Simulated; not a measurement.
# PtCr3N, PBE0: a self-consistent calculation at fixed positions

Program: an electronic-structure code (development build), plane waves with its own PAW datasets. The cell is a known structure type with other elements put in, at an estimated volume. It was generated, and needn't be a real material.

## Input

Lengths are in Å, energies in eV and positions fractional. Keys for the starting density, mixing and convergence are left out.

```yaml
crystal:
  lattice:
    - [3.86116, 0.0, 0.0]
    - [0.0, 3.86116, 0.0]
    - [0.0, 0.0, 3.86116]
  atoms:
    - { symbol: Pt, position: [0.0, 0.0, 0.0], spin: 0.0 }
    - { symbol: Cr, position: [0.0, 0.5, 0.5], spin: 3.0 }
    - { symbol: Cr, position: [0.5, 0.0, 0.5], spin: 3.0 }
    - { symbol: Cr, position: [0.5, 0.5, 0.0], spin: 3.0 }
    - { symbol: "N", position: [0.5, 0.5, 0.5], spin: 0.0 }
kpoints:
  mp_grid: { grid: [5, 5, 5], shift: [0, 0, 0] }
magnetization:
  spin_polarized: true
scf:
  occupations: { method: cold, width: 0.0656 }
hamiltonian:
  pseudopotentials: { kind: paw }
  xc: pbe0
basis:
  ecutwfc: 420
```

## Result

- Free energy: -23038.9258 eV per cell, -4607.7852 eV per atom (its zero depends on the PAW datasets)
- Energy extrapolated to zero smearing: -23038.9256 eV per cell
- Valence electrons: 65
- k-points at the start of the run: 10
- Spin: collinear
- Total spin moment of the cell: about 3.1 μB

Electrons near each atom are the smooth valence density's integral over a sphere (radii in Å: Pt 1.40, Cr 1.40, N 1.02). The spheres may overlap, only waves up to 11 Å⁻¹ are summed, and the values aren't ionic charges. The spin moments are the program's own, from other spheres that don't overlap.

| Atom | Electrons | Spin moment, μB |
|---|---|---|
| Pt 1 | 17.26 | -0.04 |
| Cr 2 | 14.03 | -2.48 |
| Cr 3 | 14.01 | 2.51 |
| Cr 4 | 14.01 | 2.51 |
| N 5 | 5.41 | -0.01 |

Long-wave Fourier components of the smooth valence density, as its integral over the cell times exp(-iG·r), in electrons:

| h k l | d, Å | Re | Im |
|---|---|---|---|
| 0 0 1 | 3.861 | -1.60 | 0.00 |
| 0 1 0 | 3.861 | -1.60 | 0.00 |
| 1 0 0 | 3.861 | -1.53 | 0.00 |
| 0 1 1 | 2.730 | 4.23 | 0.00 |
| 0 1 -1 | 2.730 | 4.23 | 0.00 |
| 1 0 1 | 2.730 | 4.26 | 0.00 |
| 1 0 -1 | 2.730 | 4.26 | 0.00 |
| 1 1 0 | 2.730 | 4.26 | 0.00 |
| 1 -1 0 | 2.730 | 4.26 | 0.00 |
| 1 1 1 | 2.229 | 27.2 | 0.00 |
| 1 1 -1 | 2.229 | 27.2 | 0.00 |
| 1 -1 1 | 2.229 | 27.2 | 0.00 |
| 1 -1 -1 | 2.229 | 27.2 | 0.00 |
| 0 0 2 | 1.931 | 27.1 | 0.00 |

This state isn't known to be the ground state. A hybrid can settle in a wrong state on a partly filled d or f shell, so these values are doubtful.
